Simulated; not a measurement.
# Sn4Al4Sr6, PBE: a self-consistent calculation at fixed positions

Program: an electronic-structure code (development build), plane waves with its own PAW datasets. The cell is strained, with displaced atoms. It was generated, and needn't be a real material.

## Input

Lengths are in Å, energies in eV and positions fractional. Keys for the starting density, mixing and convergence are left out.

```yaml
crystal:
  lattice:
    - [0.19139, -0.198922, 5.032399]
    - [8.696209, 0.352587, 0.345694]
    - [2.469145, 9.65518, -2.828003]
  atoms:
    - { symbol: Sn, position: [0.370416, 0.322825, 0.710483] }
    - { symbol: Sn, position: [0.367893, 0.825067, 0.718436] }
    - { symbol: Sn, position: [0.626799, 0.182994, 0.28071] }
    - { symbol: Sn, position: [0.647919, 0.689517, 0.281524] }
    - { symbol: Al, position: [0.415582, 0.032721, 0.864813] }
    - { symbol: Al, position: [0.434829, 0.535745, 0.870542] }
    - { symbol: Al, position: [0.577976, 0.45801, 0.122532] }
    - { symbol: Al, position: [0.567926, 0.969315, 0.127473] }
    - { symbol: Sr, position: [0.00741, 0.256841, 0.009648] }
    - { symbol: Sr, position: [0.99171, 0.752753, 0.001724] }
    - { symbol: Sr, position: [0.177152, 0.400913, 0.371089] }
    - { symbol: Sr, position: [0.176382, 0.909316, 0.362096] }
    - { symbol: Sr, position: [0.822176, 0.094056, 0.640296] }
    - { symbol: Sr, position: [0.811751, 0.599789, 0.631908] }
kpoints:
  mp_grid: { grid: [4, 2, 2], shift: [0.5, 0.5, 0.0] }
magnetization:
  spin_polarized: false
scf:
  occupations: { method: fermi_dirac }
  lower_state_search: "off"
hamiltonian:
  pseudopotentials: { kind: paw }
  xc: pbe
basis:
  ecutwfc: 420
```

## Result

- Free energy: -47517.6082 eV per cell, -3394.1149 eV per atom (its zero depends on the PAW datasets)
- Energy extrapolated to zero smearing: -47517.5297 eV per cell
- Valence electrons: 128
- k-points at the start of the run: 8
- Spin: not polarised

Electrons near each atom are the smooth valence density's integral over a sphere (radii in Å: Sn 1.40, Al 1.40, Sr 1.40). The spheres may overlap, only waves up to 11 Å⁻¹ are summed, and the values aren't ionic charges.

| Atom | Electrons |
|---|---|
| Sn 1 | 12.44 |
| Sn 2 | 12.48 |
| Sn 3 | 12.48 |
| Sn 4 | 12.45 |
| Al 5 | 2.21 |
| Al 6 | 2.21 |
| Al 7 | 2.23 |
| Al 8 | 2.23 |
| Sr 9 | 8.04 |
| Sr 10 | 8.03 |
| Sr 11 | 8.06 |
| Sr 12 | 8.07 |
| Sr 13 | 8.08 |
| Sr 14 | 8.05 |

Long-wave Fourier components of the smooth valence density, as its integral over the cell times exp(-iG·r), in electrons:

| h k l | d, Å | Re | Im |
|---|---|---|---|
| 0 0 1 | 9.418 | -9.60 | -0.44 |
| 0 1 0 | 8.278 | 0.91 | -0.12 |
| 0 1 1 | 7.431 | -0.34 | 0.17 |
| 0 1 -1 | 5.454 | 0.58 | 0.76 |
| 1 0 -1 | 4.946 | -7.61 | 1.92 |
| 0 1 2 | 4.758 | -3.75 | 0.13 |
| 1 0 0 | 4.738 | -9.45 | 0.81 |
| 0 0 2 | 4.709 | -30.2 | -2.06 |
| 1 1 0 | 4.449 | -2.48 | 0.23 |
| 0 2 1 | 4.298 | -21.4 | 2.48 |
| 1 1 -1 | 4.279 | -0.13 | -2.31 |
| 1 -1 -1 | 4.213 | 0.07 | 0.28 |
| 0 2 0 | 4.139 | -25.4 | 2.43 |
| 1 0 -2 | 4.090 | 24.1 | -1.65 |

This state isn't known to be the ground state.
